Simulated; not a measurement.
# O12Ba4Co4, PBE +U: a self-consistent calculation at fixed positions

Program: an electronic-structure code (development build), plane waves with its own PAW datasets. The cell matches entry 4124649 of the Crystallography Open Database, at 1.006 times its volume per atom.

## Input

Lengths are in Å, energies in eV and positions fractional. Keys for the starting density, mixing and convergence are left out.

```yaml
crystal:
  lattice:
    - [2.80080169, 4.85112881, 0.0]
    - [-2.80080169, 4.85112881, 4.83000506]
    - [5.60160337, 0.0, 4.83000506]
  atoms:
    - { symbol: O, position: [0.124995, 0.541665, 0.708335], spin: 0.0 }
    - { symbol: O, position: [0.624995, 0.041665, 0.208335], spin: 0.0 }
    - { symbol: O, position: [0.125, 0.70833, 0.04167], spin: 0.0 }
    - { symbol: O, position: [0.625, 0.20833, 0.54167], spin: 0.0 }
    - { symbol: O, position: [0.125005, 0.041665, 0.208335], spin: 0.0 }
    - { symbol: O, position: [0.625005, 0.541665, 0.708335], spin: 0.0 }
    - { symbol: O, position: [0.375005, 0.958335, 0.791665], spin: 0.0 }
    - { symbol: O, position: [0.875005, 0.458335, 0.291665], spin: 0.0 }
    - { symbol: O, position: [0.375, 0.79167, 0.45833], spin: 0.0 }
    - { symbol: O, position: [0.875, 0.29167, 0.95833], spin: 0.0 }
    - { symbol: O, position: [0.374995, 0.458335, 0.291665], spin: 0.0 }
    - { symbol: O, position: [0.874995, 0.958335, 0.791665], spin: 0.0 }
    - { symbol: Ba, position: [0.375, 0.2917, 0.9583], spin: 0.0 }
    - { symbol: Ba, position: [0.875, 0.7917, 0.4583], spin: 0.0 }
    - { symbol: Ba, position: [0.12495, 0.20835, 0.54165], spin: 0.0 }
    - { symbol: Ba, position: [0.62495, 0.70835, 0.04165], spin: 0.0 }
    - { symbol: Co, position: [0.0, 0.0, 0.0], spin: 3.0 }
    - { symbol: Co, position: [0.5, 0.5, 0.5], spin: 3.0 }
    - { symbol: Co, position: [0.25, 0.75, 0.75], spin: 3.0 }
    - { symbol: Co, position: [0.75, 0.25, 0.25], spin: 3.0 }
kpoints:
  mp_grid: { grid: [4, 3, 3], shift: [0.0, 0.0, 0.0] }
magnetization:
  spin_polarized: true
scf:
  occupations: { method: fermi_dirac }
hamiltonian:
  pseudopotentials: { kind: paw }
  xc: pbe
  hubbard:
    projectors: all-electron-ortho-atomic
    sites: [{ species: Co, l: d, u_eff: 2.09 }]
basis:
  ecutwfc: 420
```

## Result

- Free energy: -51109.6896 eV per cell, -2555.4845 eV per atom (its zero depends on the PAW datasets)
- Energy extrapolated to zero smearing: -51109.5436 eV per cell
- Valence electrons: 180
- k-points at the start of the run: 19
- Spin: collinear
- Total spin moment of the cell: about 3.9 μB

Electrons near each atom are the smooth valence density's integral over a sphere (radii in Å: O 0.95, Ba 1.40, Co 1.39). The spheres may overlap, only waves up to 11 Å⁻¹ are summed, and the values aren't ionic charges. The spin moments are the program's own, from other spheres that don't overlap.

| Atom | Electrons | Spin moment, μB |
|---|---|---|
| O 1 | 5.55 | 0.05 |
| O 2 | 5.55 | 0.05 |
| O 3 | 5.55 | 0.05 |
| O 4 | 5.55 | 0.05 |
| O 5 | 5.55 | 0.05 |
| O 6 | 5.55 | 0.05 |
| O 7 | 5.55 | 0.05 |
| O 8 | 5.55 | 0.05 |
| O 9 | 5.55 | 0.05 |
| O 10 | 5.55 | 0.05 |
| O 11 | 5.55 | 0.05 |
| O 12 | 5.55 | 0.05 |
| Ba 13 | 7.36 | 0.01 |
| Ba 14 | 7.36 | 0.01 |
| Ba 15 | 7.36 | 0.01 |
| Ba 16 | 7.36 | 0.01 |
| Co 17 | 17.18 | 0.95 |
| Co 18 | 17.18 | 0.95 |
| Co 19 | 17.22 | 0.60 |
| Co 20 | 17.22 | 0.60 |

Long-wave Fourier components of the smooth valence density, as its integral over the cell times exp(-iG·r), in electrons:

| h k l | d, Å | Re | Im |
|---|---|---|---|
| 1 0 1 | 4.851 | 57.2 | 0.00 |
| 0 1 -1 | 4.851 | 57.2 | 0.00 |
| 1 1 0 | 4.851 | 57.2 | 0.00 |
| 0 1 1 | 4.830 | -0.03 | 0.00 |
| 1 1 2 | 3.423 | 1.71 | 0.00 |
| 1 -1 0 | 3.423 | -1.80 | 0.00 |
| 0 2 0 | 3.423 | 1.71 | 0.00 |
| 0 0 2 | 3.423 | -1.80 | 0.00 |
| 1 2 1 | 3.423 | -1.80 | 0.00 |
| 1 0 -1 | 3.423 | 1.71 | 0.00 |
| 1 -1 2 | 2.801 | 42.7 | 0.01 |
| 2 1 1 | 2.801 | 42.7 | 0.00 |
| 1 2 -1 | 2.801 | 42.7 | 0.00 |
| 2 0 2 | 2.426 | 17.3 | 0.00 |

This state isn't known to be the ground state.
